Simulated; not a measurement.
# SnCo2Nb, PBE: a self-consistent calculation at fixed positions

Program: an electronic-structure code (development build), plane waves with its own PAW datasets. The cell matches entry 1525519 of the Crystallography Open Database, at 1.042 times its volume per atom.

## Input

Lengths are in Å, energies in eV and positions fractional. Keys for the starting density, mixing and convergence are left out.

```yaml
crystal:
  lattice:
    - [0.0, 3.119511, 3.119511]
    - [3.119511, 0.0, 3.119511]
    - [3.119511, 3.119511, 0.0]
  atoms:
    - { symbol: Sn, position: [0.5, 0.5, 0.5] }
    - { symbol: Co, position: [0.25, 0.25, 0.25] }
    - { symbol: Co, position: [0.75, 0.75, 0.75] }
    - { symbol: Nb, position: [0.0, 0.0, 0.0] }
kpoints:
  mp_grid: { grid: [5, 5, 5], shift: [0.0, 0.0, 0.0] }
magnetization:
  spin_polarized: false
scf:
  occupations: { method: fermi_dirac, width: 0.0105 }
  lower_state_search: "off"
hamiltonian:
  pseudopotentials: { kind: paw }
  xc: pbe
basis:
  ecutwfc: 420
```

## Result

- Free energy: -20829.0459 eV per cell, -5207.2615 eV per atom (its zero depends on the PAW datasets)
- Energy extrapolated to zero smearing: -20829.0443 eV per cell
- Valence electrons: 61
- k-points at the start of the run: 10
- Spin: not polarised

Electrons near each atom are the smooth valence density's integral over a sphere (radii in Å: Sn 1.40, Co 1.39, Nb 1.40). The spheres may overlap, only waves up to 11 Å⁻¹ are summed, and the values aren't ionic charges.

| Atom | Electrons |
|---|---|
| Sn 1 | 12.39 |
| Co 2 | 16.83 |
| Co 3 | 16.83 |
| Nb 4 | 11.21 |

Long-wave Fourier components of the smooth valence density, as its integral over the cell times exp(-iG·r), in electrons:

| h k l | d, Å | Re | Im |
|---|---|---|---|
| 0 0 1 | 3.602 | -1.31 | 0.00 |
| 0 1 0 | 3.602 | -1.31 | 0.00 |
| 1 0 0 | 3.602 | -1.31 | 0.00 |
| 1 1 1 | 3.602 | -1.31 | 0.00 |
| 0 1 1 | 3.119 | -10.3 | 0.00 |
| 1 0 1 | 3.119 | -10.3 | 0.00 |
| 1 1 0 | 3.119 | -10.3 | 0.00 |
| 0 1 -1 | 2.206 | 31.0 | 0.00 |
| 1 0 -1 | 2.206 | 31.0 | 0.00 |
| 1 1 2 | 2.206 | 31.0 | 0.00 |
| 1 2 1 | 2.206 | 31.0 | 0.00 |
| 1 -1 0 | 2.206 | 31.0 | 0.00 |
| 2 1 1 | 2.206 | 31.0 | 0.00 |
| 1 1 -1 | 1.881 | -1.55 | 0.00 |

This state isn't known to be the ground state.
